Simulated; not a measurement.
# DyPd3B, PBE: a self-consistent calculation at fixed positions

Program: an electronic-structure code (development build), plane waves with its own PAW datasets. The cell is strained, with displaced atoms. It was generated, and needn't be a real material.

## Input

Lengths are in Å, energies in eV and positions fractional. Keys for the starting density, mixing and convergence are left out.

```yaml
crystal:
  lattice:
    - [4.072004, 0.061902, -0.017134]
    - [0.061902, 4.176784, -0.080045]
    - [-0.017134, -0.080045, 4.190314]
  atoms:
    - { symbol: Dy, position: [0.013108, 0.012866, 0.001278] }
    - { symbol: Pd, position: [0.995963, 0.497817, 0.493902] }
    - { symbol: Pd, position: [0.498982, 0.018516, 0.466372] }
    - { symbol: Pd, position: [0.486694, 0.486054, 0.965534] }
    - { symbol: B, position: [0.497158, 0.527933, 0.503021] }
kpoints:
  mp_grid: { grid: [5, 4, 4], shift: [0.5, 0.5, 0.0] }
magnetization:
  spin_polarized: true
scf:
  occupations: { method: cold, width: 0.1637 }
hamiltonian:
  pseudopotentials: { kind: paw }
  xc: pbe
basis:
  ecutwfc: 420
```

## Result

- Free energy: -31681.9161 eV per cell, -6336.3832 eV per atom (its zero depends on the PAW datasets)
- Energy extrapolated to zero smearing: -31681.9163 eV per cell
- Valence electrons: 77
- k-points at the start of the run: 40
- Spin: collinear
- Total spin moment of the cell: about 4.8 μB

Electrons near each atom are the smooth valence density's integral over a sphere (radii in Å: Dy 1.40, Pd 1.40, B 1.15). The spheres may overlap, only waves up to 11 Å⁻¹ are summed, and the values aren't ionic charges. The spin moments are the program's own, from other spheres that don't overlap.

| Atom | Electrons | Spin moment, μB |
|---|---|---|
| Dy 1 | 17.99 | 4.63 |
| Pd 2 | 17.72 | 0.02 |
| Pd 3 | 17.68 | 0.01 |
| Pd 4 | 17.70 | 0.02 |
| B 5 | 3.50 | 0.01 |

Long-wave Fourier components of the smooth valence density, as its integral over the cell times exp(-iG·r), in electrons:

| h k l | d, Å | Re | Im |
|---|---|---|---|
| 0 0 1 | 4.188 | -0.95 | -0.55 |
| 0 1 0 | 4.173 | -0.99 | -3.98 |
| 1 0 0 | 4.071 | -0.92 | -2.20 |
| 0 1 -1 | 3.014 | 2.97 | 3.86 |
| 1 1 0 | 2.958 | 2.00 | 0.52 |
| 1 0 -1 | 2.930 | 2.08 | -1.51 |
| 1 0 1 | 2.908 | 2.45 | -2.78 |
| 0 1 1 | 2.901 | 2.71 | -5.29 |
| 1 -1 0 | 2.872 | 2.28 | -1.32 |
| 1 1 -1 | 2.454 | 38.0 | -5.01 |
| 1 -1 1 | 2.392 | 36.9 | 5.28 |
| 1 1 1 | 2.380 | 36.5 | 3.60 |
| 1 -1 -1 | 2.345 | 36.6 | -3.19 |
| 0 0 2 | 2.094 | 31.8 | 6.98 |

This state isn't known to be the ground state. An open f shell has many self-consistent states, and a run often ends in a higher one.
